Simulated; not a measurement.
# CrS2Li, PBE: a self-consistent calculation at fixed positions

Program: an electronic-structure code (development build), plane waves with its own PAW datasets. The cell is strained, with displaced atoms. It was generated, and needn't be a real material.

## Input

Lengths are in Å, energies in eV and positions fractional. Keys for the starting density, mixing and convergence are left out.

```yaml
crystal:
  lattice:
    - [1.700724, 2.94485, -0.003178]
    - [-1.703338, 2.946359, 0.0051]
    - [-0.014418, 0.001933, 5.909457]
  atoms:
    - { symbol: Cr, position: [0.986677, 0.970162, 0.975602] }
    - { symbol: S, position: [0.398574, 0.294894, 0.215021] }
    - { symbol: S, position: [0.685141, 0.629902, 0.719321] }
    - { symbol: Li, position: [0.979306, 0.052709, 0.452222] }
kpoints:
  mp_grid: { grid: [6, 6, 3], shift: [0.0, 0.0, 0.0] }
magnetization:
  spin_polarized: false
scf:
  occupations: { method: fermi_dirac }
  lower_state_search: "off"
hamiltonian:
  pseudopotentials: { kind: paw }
  xc: pbe
basis:
  ecutwfc: 420
```

## Result

- Free energy: -5389.1877 eV per cell, -1347.2969 eV per atom (its zero depends on the PAW datasets)
- Energy extrapolated to zero smearing: -5389.0968 eV per cell
- Valence electrons: 29
- k-points at the start of the run: 56
- Spin: not polarised

Electrons near each atom are the smooth valence density's integral over a sphere (radii in Å: Cr 1.40, S 1.32, Li 1.40). The spheres may overlap, only waves up to 11 Å⁻¹ are summed, and the values aren't ionic charges.

| Atom | Electrons |
|---|---|
| Cr 1 | 13.40 |
| S 2 | 5.48 |
| S 3 | 5.37 |
| Li 4 | 3.19 |

Long-wave Fourier components of the smooth valence density, as the integral over the cell of the density times exp(-iG·r), in electrons:

| h k l | d, Å | Re | Im |
|---|---|---|---|
| 0 0 1 | 5.909 | 9.94 | 1.18 |
| 0 0 2 | 2.955 | 5.58 | 1.75 |
| 0 1 0 | 2.949 | 8.37 | 0.49 |
| 1 0 0 | 2.946 | 7.96 | 1.88 |
| 1 1 0 | 2.946 | 8.82 | 2.18 |
| 0 1 1 | 2.643 | 3.07 | 1.37 |
| 1 0 -1 | 2.641 | 9.58 | -1.71 |
| 1 1 1 | 2.637 | 9.72 | 4.03 |
| 1 1 -1 | 2.636 | 3.24 | 2.77 |
| 0 1 -1 | 2.634 | 10.6 | 1.46 |
| 1 0 1 | 2.633 | 3.50 | 1.50 |
| 0 1 2 | 2.092 | 8.25 | 4.24 |
| 1 0 -2 | 2.090 | 8.99 | -2.93 |
| 1 1 2 | 2.087 | 7.84 | 4.60 |

This state isn't known to be the ground state. Spin polarisation was switched off, and a magnetic state may lie much lower.
